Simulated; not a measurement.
# NiHg2Cl6, PBE: a self-consistent calculation at fixed positions

Program: an electronic-structure code (development build), plane waves with its own PAW datasets. The cell is a known structure type with other elements put in, then strained and with its atoms displaced. It was generated, and needn't be a real material.

## Input

Lengths are in Å, energies in eV and positions fractional. Keys for the starting density, mixing and convergence are left out.

```yaml
crystal:
  lattice:
    - [0.091164, 4.900245, 4.699737]
    - [4.955044, -0.015036, 4.805937]
    - [4.786217, 4.837619, 0.15379]
  atoms:
    - { symbol: Ni, position: [0.012162, 0.997231, 0.023405] }
    - { symbol: Hg, position: [0.22005, 0.245949, 0.263139] }
    - { symbol: Hg, position: [0.75292, 0.767882, 0.72837] }
    - { symbol: Cl, position: [0.73807, 0.220561, 0.266785] }
    - { symbol: Cl, position: [0.247272, 0.738612, 0.27709] }
    - { symbol: Cl, position: [0.199039, 0.761118, 0.791533] }
    - { symbol: Cl, position: [0.776932, 0.228401, 0.768244] }
    - { symbol: Cl, position: [0.2604, 0.242039, 0.741099] }
    - { symbol: Cl, position: [0.737699, 0.807225, 0.213184] }
kpoints:
  mp_grid: { grid: [4, 3, 4], shift: [0.0, 0.5, 0.5] }
magnetization:
  spin_polarized: false
scf:
  occupations: { method: fermi_dirac }
  lower_state_search: "off"
hamiltonian:
  pseudopotentials: { kind: paw }
  xc: pbe
basis:
  ecutwfc: 420
```

## Result

- Free energy: -39945.3302 eV per cell, -4438.3700 eV per atom (its zero depends on the PAW datasets)
- Energy extrapolated to zero smearing: -39945.2170 eV per cell
- Valence electrons: 100
- k-points at the start of the run: 24
- Spin: not polarised

Electrons near each atom are the smooth valence density's integral over a sphere (radii in Å: Ni 1.38, Hg 1.40, Cl 1.28). The spheres may overlap, only waves up to 11 Å⁻¹ are summed, and the values aren't ionic charges.

| Atom | Electrons |
|---|---|
| Ni 1 | 17.71 |
| Hg 2 | 18.25 |
| Hg 3 | 18.25 |
| Cl 4 | 6.12 |
| Cl 5 | 6.09 |
| Cl 6 | 6.11 |
| Cl 7 | 6.08 |
| Cl 8 | 6.11 |
| Cl 9 | 6.14 |

Long-wave Fourier components of the smooth valence density, as its integral over the cell times exp(-iG·r), in electrons:

| h k l | d, Å | Re | Im |
|---|---|---|---|
| 0 1 0 | 5.643 | 22.8 | -0.06 |
| 1 1 1 | 5.622 | 15.7 | -3.44 |
| 1 0 0 | 5.474 | 21.3 | -0.76 |
| 0 0 1 | 5.380 | 13.8 | -2.41 |
| 1 0 1 | 4.876 | -6.36 | -3.12 |
| 0 1 1 | 4.819 | -6.05 | -0.73 |
| 1 1 0 | 4.671 | -5.81 | 2.22 |
| 1 -1 0 | 3.456 | 33.4 | 3.81 |
| 1 2 1 | 3.450 | 33.6 | -1.86 |
| 1 1 2 | 3.400 | 32.6 | 1.73 |
| 2 1 1 | 3.391 | 31.9 | 3.78 |
| 0 1 -1 | 3.355 | 33.1 | 2.63 |
| 1 0 -1 | 3.266 | 32.7 | 1.25 |
| 0 2 1 | 2.957 | 13.1 | -1.63 |

This state isn't known to be the ground state.
